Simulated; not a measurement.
# Ru4Pb2, PBE: a self-consistent calculation at fixed positions

Program: an electronic-structure code (development build), plane waves with its own PAW datasets. The cell is a known structure type with other elements put in, then strained and with its atoms displaced. It was generated, and needn't be a real material.

## Input

Lengths are in Å, energies in eV and positions fractional. Keys for the starting density, mixing and convergence are left out.

```yaml
crystal:
  lattice:
    - [0.130256, 3.842388, 3.747924]
    - [3.84554, 0.074901, 3.803278]
    - [3.801407, 3.853608, 0.119035]
  atoms:
    - { symbol: Ru, position: [0.597611, 0.639733, 0.618209] }
    - { symbol: Ru, position: [0.124989, 0.601452, 0.62269] }
    - { symbol: Ru, position: [0.645185, 0.626423, 0.130837] }
    - { symbol: Ru, position: [0.631039, 0.136923, 0.630396] }
    - { symbol: Pb, position: [0.003753, 0.985489, 0.029386] }
    - { symbol: Pb, position: [0.251851, 0.236695, 0.245519] }
kpoints:
  mp_grid: { grid: [4, 4, 4], shift: [0.5, 0.5, 0.0] }
magnetization:
  spin_polarized: false
scf:
  occupations: { method: methfessel_paxton, width: 0.033 }
  lower_state_search: "off"
hamiltonian:
  pseudopotentials: { kind: paw }
  xc: pbe
basis:
  ecutwfc: 420
```

## Result

- Free energy: -47323.5530 eV per cell, -7887.2588 eV per atom (its zero depends on the PAW datasets)
- Energy extrapolated to zero smearing: -47323.5528 eV per cell
- Valence electrons: 92
- k-points at the start of the run: 32
- Spin: not polarised

Electrons near each atom are the smooth valence density's integral over a sphere (radii in Å: Ru 1.40, Pb 1.40). The spheres may overlap, only waves up to 11 Å⁻¹ are summed, and the values aren't ionic charges.

| Atom | Electrons |
|---|---|
| Ru 1 | 15.19 |
| Ru 2 | 15.23 |
| Ru 3 | 15.24 |
| Ru 4 | 15.21 |
| Pb 5 | 12.09 |
| Pb 6 | 12.10 |

Long-wave Fourier components of the smooth valence density, as its integral over the cell times exp(-iG·r), in electrons:

| h k l | d, Å | Re | Im |
|---|---|---|---|
| 1 1 1 | 4.468 | -10.8 | -6.01 |
| 0 1 0 | 4.353 | -7.64 | 7.26 |
| 0 0 1 | 4.281 | -7.87 | 5.10 |
| 1 0 0 | 4.265 | -7.41 | 6.93 |
| 1 0 1 | 3.809 | 3.17 | -1.92 |
| 0 1 1 | 3.755 | 3.08 | -1.78 |
| 1 1 0 | 3.713 | -1.02 | -0.10 |
| 1 1 2 | 2.704 | 12.9 | -0.80 |
| 1 2 1 | 2.703 | 12.8 | 3.76 |
| 2 1 1 | 2.680 | 13.0 | -8.40 |
| 1 -1 0 | 2.645 | 12.5 | 0.78 |
| 0 1 -1 | 2.638 | 12.4 | 2.21 |
| 1 0 -1 | 2.581 | 12.3 | 2.63 |
| 2 1 2 | 2.324 | 17.5 | -14.8 |

This state isn't known to be the ground state.
